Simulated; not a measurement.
# Ni2SrGd2, PBE: a self-consistent calculation at fixed positions

Program: an electronic-structure code (development build), plane waves with its own PAW datasets. The cell is a known structure type with other elements put in, then strained and with its atoms displaced. It was generated, and needn't be a real material.

## Input

Lengths are in Å, energies in eV and positions fractional. Keys for the starting density, mixing and convergence are left out.

```yaml
crystal:
  lattice:
    - [-2.192663, 3.102058, 4.690072]
    - [4.435675, 0.10441, -0.043131]
    - [2.332772, 3.050178, -4.589296]
  atoms:
    - { symbol: Ni, position: [0.757774, 0.492911, 0.728185] }
    - { symbol: Ni, position: [0.248712, 0.506395, 0.250228] }
    - { symbol: Sr, position: [0.965941, 0.986625, 0.030966] }
    - { symbol: Gd, position: [0.305469, 0.862448, 0.728013] }
    - { symbol: Gd, position: [0.707256, 0.169515, 0.281213] }
kpoints:
  mp_grid: { grid: [4, 5, 4], shift: [0.0, 0.0, 0.0] }
magnetization:
  spin_polarized: true
scf:
  occupations: { method: gaussian, width: 0.2161 }
hamiltonian:
  pseudopotentials: { kind: paw }
  xc: pbe
basis:
  ecutwfc: 420
```

## Result

- Free energy: -33887.0844 eV per cell, -6777.4169 eV per atom (its zero depends on the PAW datasets)
- Energy extrapolated to zero smearing: -33887.0099 eV per cell
- Valence electrons: 82
- k-points at the start of the run: 42
- Spin: collinear
- Total spin moment of the cell: about -15.0 μB

Electrons near each atom are the smooth valence density's integral over a sphere (radii in Å: Ni 1.38, Sr 1.40, Gd 1.40). The spheres may overlap, only waves up to 11 Å⁻¹ are summed, and the values aren't ionic charges. The spin moments are the program's own, from other spheres that don't overlap.

| Atom | Electrons | Spin moment, μB |
|---|---|---|
| Ni 1 | 17.41 | 0.06 |
| Ni 2 | 17.40 | 0.04 |
| Sr 3 | 8.35 | -0.03 |
| Gd 4 | 15.68 | -7.08 |
| Gd 5 | 15.71 | -7.10 |

Long-wave Fourier components of the smooth valence density, as its integral over the cell times exp(-iG·r), in electrons:

| h k l | d, Å | Re | Im |
|---|---|---|---|
| 1 0 0 | 5.197 | -0.60 | 1.91 |
| 0 0 1 | 5.037 | 0.16 | -1.43 |
| 1 0 -1 | 4.615 | 13.4 | 0.22 |
| 1 -1 -1 | 4.027 | -27.8 | 4.43 |
| 0 1 0 | 3.963 | -10.1 | -1.03 |
| 0 1 1 | 3.677 | -12.7 | 2.41 |
| 1 -1 0 | 3.517 | -19.1 | -0.60 |
| 1 0 1 | 3.072 | -1.93 | -2.66 |
| 1 1 0 | 2.880 | 16.7 | -0.42 |
| 1 -1 -2 | 2.871 | 29.1 | 3.64 |
| 2 -1 -1 | 2.847 | 18.8 | 3.65 |
| 2 0 -1 | 2.789 | 20.5 | 1.40 |
| 0 1 -1 | 2.750 | 18.4 | 0.14 |
| 1 0 -2 | 2.715 | 10.6 | 3.18 |

This state isn't known to be the ground state.
